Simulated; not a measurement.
# ZrF6Cs, r2SCAN: a self-consistent calculation at fixed positions

Program: an electronic-structure code (development build), plane waves with its own PAW datasets. The cell is a crystal's, with a point defect. It was generated, and needn't be a real material.

## Input

Lengths are in Å, energies in eV and positions fractional. Keys for the starting density, mixing and convergence are left out.

```yaml
crystal:
  lattice:
    - [3.378379, 5.594591, -0.028359]
    - [-3.261853, 5.527315, -0.004702]
    - [-0.01849, -0.014919, 4.919298]
  atoms:
    - { symbol: Zr, position: [0.995708, 0.022182, 0.982665] }
    - { symbol: F, position: [0.19637, 0.676478, 0.19839] }
    - { symbol: F, position: [0.152605, 0.178677, 0.207] }
    - { symbol: F, position: [0.700078, 0.1251, 0.150943] }
    - { symbol: F, position: [0.843578, 0.346911, 0.73142] }
    - { symbol: F, position: [0.299739, 0.839261, 0.748074] }
    - { symbol: F, position: [0.864919, 0.784502, 0.785581] }
    - { symbol: Cs, position: [0.325261, 0.308686, 0.651551] }
kpoints:
  mp_grid: { grid: [3, 3, 4], shift: [0.5, 0.0, 0.0] }
magnetization:
  spin_polarized: false
scf:
  occupations: { method: methfessel_paxton, width: 0.015 }
  lower_state_search: "off"
hamiltonian:
  pseudopotentials: { kind: paw }
  xc: r2scan
total_charge: 2
basis:
  ecutwfc: 500
```

## Result

- Free energy: -14740.4714 eV per cell, -1842.5589 eV per atom (its zero depends on the PAW datasets)
- Energy extrapolated to zero smearing: -14740.4714 eV per cell
- Valence electrons: 61
- k-points at the start of the run: 19
- Spin: not polarised

Electrons near each atom are the smooth valence density's integral over a sphere (radii in Å: Zr 1.40, F 0.96, Cs 1.40). The spheres may overlap, only waves up to 11 Å⁻¹ are summed, and the values aren't ionic charges.

| Atom | Electrons |
|---|---|
| Zr 1 | 9.85 |
| F 2 | 6.43 |
| F 3 | 6.56 |
| F 4 | 6.62 |
| F 5 | 6.45 |
| F 6 | 6.48 |
| F 7 | 6.39 |
| Cs 8 | 6.51 |

Long-wave Fourier components of the smooth valence density, as its integral over the cell times exp(-iG·r), in electrons:

| h k l | d, Å | Re | Im |
|---|---|---|---|
| 1 0 0 | 5.753 | 15.8 | -6.45 |
| 0 1 0 | 5.649 | 12.2 | -5.12 |
| 1 1 0 | 5.560 | 11.6 | 2.45 |
| 0 0 1 | 4.919 | 13.1 | 6.88 |
| 1 0 -1 | 3.756 | 14.9 | 2.29 |
| 1 0 1 | 3.722 | 3.24 | 3.83 |
| 0 1 1 | 3.716 | 4.66 | -2.01 |
| 0 1 -1 | 3.704 | 16.7 | 3.69 |
| 1 1 -1 | 3.695 | 3.34 | 4.47 |
| 1 1 1 | 3.674 | 15.6 | 0.02 |
| 1 -1 0 | 3.320 | -1.43 | 0.67 |
| 2 1 0 | 3.265 | -1.83 | -4.47 |
| 1 2 0 | 3.208 | -1.37 | 3.24 |
| 2 0 0 | 2.876 | -13.2 | 4.14 |

This state isn't known to be the ground state.
